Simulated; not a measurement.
# FeTiO2, ωPBEh: a self-consistent calculation at fixed positions

Program: an electronic-structure code (development build), plane waves with its own PAW datasets. The cell is a known structure type with other elements put in, at an estimated volume. It was generated, and needn't be a real material.

## Input

Lengths are in Å, energies in eV and positions fractional. Keys for the starting density, mixing and convergence are left out.

```yaml
crystal:
  lattice:
    - [0.68921295, -2.79543101, 0.0]
    - [0.68921295, -1.31274969, -2.46802205]
    - [5.32450917, 2.79543101, 0.0]
  atoms:
    - { symbol: Fe, position: [0.0, 0.0, 0.0], spin: 4.0 }
    - { symbol: Ti, position: [0.0, 0.5, 0.5], spin: -1.0 }
    - { symbol: O, position: [0.222, 0.889, 0.333] }
    - { symbol: O, position: [0.778, 0.111, 0.667] }
kpoints:
  mp_grid: { grid: [7, 7, 3], shift: [0, 0, 0] }
magnetization:
  spin_polarized: true
scf:
  occupations: { method: gaussian, width: 0.1322 }
hamiltonian:
  pseudopotentials: { kind: paw }
  xc: wpbeh
basis:
  ecutwfc: 420
```

## Result

- Free energy: -8117.4110 eV per cell, -2029.3527 eV per atom (its zero depends on the PAW datasets)
- Energy extrapolated to zero smearing: -8117.4094 eV per cell
- Valence electrons: 40
- k-points at the start of the run: 44
- Spin: collinear
- Total spin moment of the cell: about 2.0 μB

Electrons near each atom are the smooth valence density's integral over a sphere (radii in Å: Fe 1.40, Ti 1.40, O 0.95). The spheres may overlap, only waves up to 11 Å⁻¹ are summed, and the values aren't ionic charges. The spin moments are the program's own, from other spheres that don't overlap.

| Atom | Electrons | Spin moment, μB |
|---|---|---|
| Fe 1 | 15.65 | 2.92 |
| Ti 2 | 12.57 | -0.58 |
| O 3 | 5.96 | -0.01 |
| O 4 | 5.96 | -0.01 |

Long-wave Fourier components of the smooth valence density, as its integral over the cell times exp(-iG·r), in electrons:

| h k l | d, Å | Re | Im |
|---|---|---|---|
| 0 0 1 | 5.779 | -1.33 | 0.00 |
| 0 0 2 | 2.890 | 14.0 | 0.00 |
| 0 1 0 | 2.468 | 9.81 | 0.00 |
| 1 0 -1 | 2.468 | 9.85 | 0.00 |
| 1 1 0 | 2.468 | 9.74 | 0.00 |
| 0 1 1 | 2.396 | 17.0 | 0.00 |
| 1 0 0 | 2.396 | 16.9 | 0.00 |
| 1 1 -1 | 2.396 | 17.0 | 0.00 |
| 1 0 -2 | 2.161 | 7.83 | 0.00 |
| 1 1 1 | 2.161 | 7.96 | 0.00 |
| 0 1 -1 | 2.161 | 8.01 | 0.00 |
| 1 0 1 | 2.024 | -2.32 | 0.00 |
| 0 1 2 | 2.024 | -2.32 | 0.00 |
| 1 1 -2 | 2.024 | -2.33 | 0.00 |

This state isn't known to be the ground state. A hybrid can settle in a wrong state on a partly filled d or f shell, so these values are doubtful.
